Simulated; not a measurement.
# K2La2Ti2O8, PBE: a self-consistent calculation at fixed positions

Program: an electronic-structure code (development build), plane waves with its own PAW datasets. The cell is strained, with displaced atoms. It was generated, and needn't be a real material.

## Input

Lengths are in Å, energies in eV and positions fractional. Keys for the starting density, mixing and convergence are left out.

```yaml
crystal:
  lattice:
    - [3.845721, -0.023967, 0.007519]
    - [-0.023967, 3.839507, 0.024148]
    - [0.026363, 0.084671, 13.601982]
  atoms:
    - { symbol: K, position: [0.259649, 0.246823, 0.589488] }
    - { symbol: K, position: [0.751781, 0.748746, 0.40814] }
    - { symbol: La, position: [0.258129, 0.25203, 0.89387] }
    - { symbol: La, position: [0.75713, 0.750499, 0.101296] }
    - { symbol: Ti, position: [0.752546, 0.752143, 0.738329] }
    - { symbol: Ti, position: [0.234662, 0.248702, 0.257919] }
    - { symbol: O, position: [0.729692, 0.252246, 0.77105] }
    - { symbol: O, position: [0.256083, 0.76089, 0.769123] }
    - { symbol: O, position: [0.237063, 0.755701, 0.224789] }
    - { symbol: O, position: [0.740509, 0.259782, 0.228575] }
    - { symbol: O, position: [0.255863, 0.262851, 0.3882] }
    - { symbol: O, position: [0.764257, 0.74601, 0.612333] }
    - { symbol: O, position: [0.242076, 0.254632, 0.071054] }
    - { symbol: O, position: [0.745511, 0.754616, 0.934526] }
kpoints:
  mp_grid: { grid: [5, 5, 2], shift: [0.5, 0.0, 0.0] }
magnetization:
  spin_polarized: false
scf:
  occupations: { method: fermi_dirac }
  lower_state_search: "off"
hamiltonian:
  pseudopotentials: { kind: paw }
  xc: pbe
basis:
  ecutwfc: 420
```

## Result

- Free energy: -25136.4394 eV per cell, -1795.4600 eV per atom (its zero depends on the PAW datasets)
- Energy extrapolated to zero smearing: -25136.4394 eV per cell
- Valence electrons: 112
- k-points at the start of the run: 26
- Spin: not polarised

Electrons near each atom are the smooth valence density's integral over a sphere (radii in Å: K 1.40, La 1.40, Ti 1.40, O 0.95). The spheres may overlap, only waves up to 11 Å⁻¹ are summed, and the values aren't ionic charges.

| Atom | Electrons |
|---|---|
| K 1 | 7.89 |
| K 2 | 7.89 |
| La 3 | 8.21 |
| La 4 | 8.26 |
| Ti 5 | 12.27 |
| Ti 6 | 12.08 |
| O 7 | 5.75 |
| O 8 | 5.75 |
| O 9 | 5.74 |
| O 10 | 5.74 |
| O 11 | 5.68 |
| O 12 | 5.72 |
| O 13 | 5.61 |
| O 14 | 5.63 |

Long-wave Fourier components of the smooth valence density, as its integral over the cell times exp(-iG·r), in electrons:

| h k l | d, Å | Re | Im |
|---|---|---|---|
| 0 0 1 | 13.601 | 5.44 | -0.05 |
| 0 0 2 | 6.801 | -22.6 | -0.97 |
| 0 0 3 | 4.534 | 0.33 | -0.59 |
| 1 0 0 | 3.845 | 0.26 | 0.01 |
| 0 1 0 | 3.839 | -0.20 | 0.02 |
| 0 1 1 | 3.707 | -13.9 | 0.89 |
| 1 0 1 | 3.704 | -14.1 | -1.90 |
| 1 0 -1 | 3.696 | 14.1 | 1.91 |
| 0 1 -1 | 3.683 | 14.6 | -0.68 |
| 0 0 4 | 3.400 | 5.33 | 0.83 |
| 0 1 2 | 3.361 | 3.35 | 0.24 |
| 1 0 2 | 3.353 | 2.81 | -0.83 |
| 1 0 -2 | 3.342 | -3.18 | 1.52 |
| 0 1 -2 | 3.325 | -3.98 | 0.62 |

This state isn't known to be the ground state.
